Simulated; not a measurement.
# Sb4As2S4, r2SCAN with spin-orbit coupling: a self-consistent calculation at fixed positions

Program: an electronic-structure code (development build), plane waves with its own PAW datasets. The cell is strained, with displaced atoms. It was generated, and needn't be a real material.

## Input

Lengths are in Å, energies in eV and positions fractional. Keys for the starting density, mixing and convergence are left out.

```yaml
crystal:
  lattice:
    - [-0.098965, 3.978078, -0.093763]
    - [5.533483, -2.1234, 0.003401]
    - [-0.006216, 2.257761, -11.364656]
  atoms:
    - { symbol: Sb, position: [0.022553, 0.780915, 0.825209] }
    - { symbol: Sb, position: [0.039829, 0.270039, 0.172106] }
    - { symbol: Sb, position: [0.759427, 0.233083, 0.610322] }
    - { symbol: Sb, position: [0.201695, 0.752033, 0.39035] }
    - { symbol: As, position: [0.425242, 0.763508, 0.988506] }
    - { symbol: As, position: [0.636412, 0.22121, 0.017665] }
    - { symbol: S, position: [0.212049, 0.204606, 0.766485] }
    - { symbol: S, position: [0.765912, 0.779629, 0.249203] }
    - { symbol: S, position: [0.581224, 0.797106, 0.591087] }
    - { symbol: S, position: [0.388021, 0.207614, 0.429109] }
kpoints:
  mp_grid: { grid: [5, 4, 2], shift: [0.0, 0.0, 0.5] }
magnetization:
  noncollinear: true
  spin_orbit: true
scf:
  occupations: { method: fermi_dirac }
hamiltonian:
  pseudopotentials: { kind: paw_fr }
  xc: r2scan
basis:
  ecutwfc: 500
```

## Result

- Free energy: -39299.5517 eV per cell, -3929.9552 eV per atom (its zero depends on the PAW datasets)
- Energy extrapolated to zero smearing: -39299.5411 eV per cell
- Valence electrons: 114
- k-points at the start of the run: 20
- Spin: spinor wavefunctions, with every site's spin moment under 0.01 μB

Electrons near each atom are the smooth valence density's integral over a sphere (radii in Å: Sb 1.40, As 1.40, S 1.32). The spheres may overlap, only waves up to 11 Å⁻¹ are summed, and the values aren't ionic charges.

| Atom | Electrons |
|---|---|
| Sb 1 | 13.04 |
| Sb 2 | 12.95 |
| Sb 3 | 12.99 |
| Sb 4 | 12.94 |
| As 5 | 13.96 |
| As 6 | 14.00 |
| S 7 | 5.38 |
| S 8 | 5.30 |
| S 9 | 5.31 |
| S 10 | 5.25 |

Long-wave Fourier components of the smooth valence density, as its integral over the cell times exp(-iG·r), in electrons:

| h k l | d, Å | Re | Im |
|---|---|---|---|
| 0 0 1 | 11.307 | 10.8 | 0.21 |
| 0 0 2 | 5.654 | 11.8 | -0.98 |
| 0 1 0 | 5.479 | 10.5 | 0.19 |
| 0 1 1 | 4.957 | -3.17 | 4.26 |
| 0 1 -1 | 4.904 | 4.29 | -4.73 |
| 0 1 2 | 3.961 | -33.0 | 0.66 |
| 0 1 -2 | 3.908 | 37.3 | -2.14 |
| 0 0 3 | 3.769 | 9.86 | -1.61 |
| 1 -1 1 | 3.767 | 9.93 | 4.61 |
| 1 -1 0 | 3.717 | -24.5 | 2.68 |
| 1 0 1 | 3.656 | -13.4 | 0.31 |
| 1 0 0 | 3.600 | 1.80 | -0.49 |
| 1 -1 2 | 3.446 | -1.50 | 5.22 |
| 1 0 2 | 3.369 | -6.57 | 7.62 |

This state isn't known to be the ground state.
